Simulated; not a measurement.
# CeC2, PBEsol +U: a self-consistent calculation at fixed positions

Program: an electronic-structure code (development build), plane waves with its own PAW datasets. The cell is a known structure type with other elements put in, then strained and with its atoms displaced. It was generated, and needn't be a real material.

## Input

Lengths are in Å, energies in eV and positions fractional. Keys for the starting density, mixing and convergence are left out.

```yaml
crystal:
  lattice:
    - [-0.0351, 3.678469, -0.035055]
    - [3.787089, -0.0351, -0.044421]
    - [1.912896, 1.850805, -3.171378]
  atoms:
    - { symbol: Ce, position: [0.03269, 0.992711, 0.995029] }
    - { symbol: C, position: [0.420452, 0.38298, 0.188719] }
    - { symbol: C, position: [0.607854, 0.601092, 0.819063] }
kpoints:
  mp_grid: { grid: [6, 6, 6], shift: [0.0, 0.0, 0.5] }
magnetization:
  spin_polarized: false
scf:
  occupations: { method: fermi_dirac }
hamiltonian:
  pseudopotentials: { kind: paw }
  xc: pbesol
  hubbard:
    projectors: all-electron-ortho-atomic
    sites: [{ species: Ce, l: f, u_eff: 2.25 }]
basis:
  ecutwfc: 420
```

## Result

- Free energy: -6976.7156 eV per cell, -2325.5719 eV per atom (its zero depends on the PAW datasets)
- Energy extrapolated to zero smearing: -6976.6539 eV per cell
- Valence electrons: 20
- k-points at the start of the run: 108
- Spin: not polarised

Electrons near each atom are the smooth valence density's integral over a sphere (radii in Å: Ce 1.40, C 1.06). The spheres may overlap, only waves up to 11 Å⁻¹ are summed, and the values aren't ionic charges.

| Atom | Electrons |
|---|---|
| Ce 1 | 9.33 |
| C 2 | 4.58 |
| C 3 | 4.58 |

Eigenvalues of the Hubbard occupation matrices (for one spin):

- Ce 1 4f: 0.03 0.03 0.06 0.06 0.07 0.08 0.15

Long-wave Fourier components of the smooth valence density, as its integral over the cell times exp(-iG·r), in electrons:

| h k l | d, Å | Re | Im |
|---|---|---|---|
| 0 1 1 | 3.274 | 0.56 | 0.28 |
| 0 1 0 | 3.206 | 1.13 | 0.04 |
| 1 0 1 | 3.198 | 0.71 | -0.39 |
| 1 0 0 | 3.145 | 0.65 | -0.63 |
| 0 0 1 | 3.131 | 6.61 | 0.11 |
| 1 -1 0 | 2.663 | 7.67 | -1.48 |
| 1 1 1 | 2.613 | 7.50 | -0.69 |
| 1 1 2 | 2.036 | 2.91 | -0.27 |
| 1 -1 -1 | 2.031 | 2.81 | -0.59 |
| 1 -1 1 | 2.026 | 2.32 | -0.48 |
| 1 1 0 | 1.977 | 2.12 | -0.25 |
| 0 2 1 | 1.893 | 3.28 | 0.30 |
| 0 1 2 | 1.846 | 0.96 | 0.10 |
| 2 0 1 | 1.839 | 2.91 | -0.75 |

This state isn't known to be the ground state.
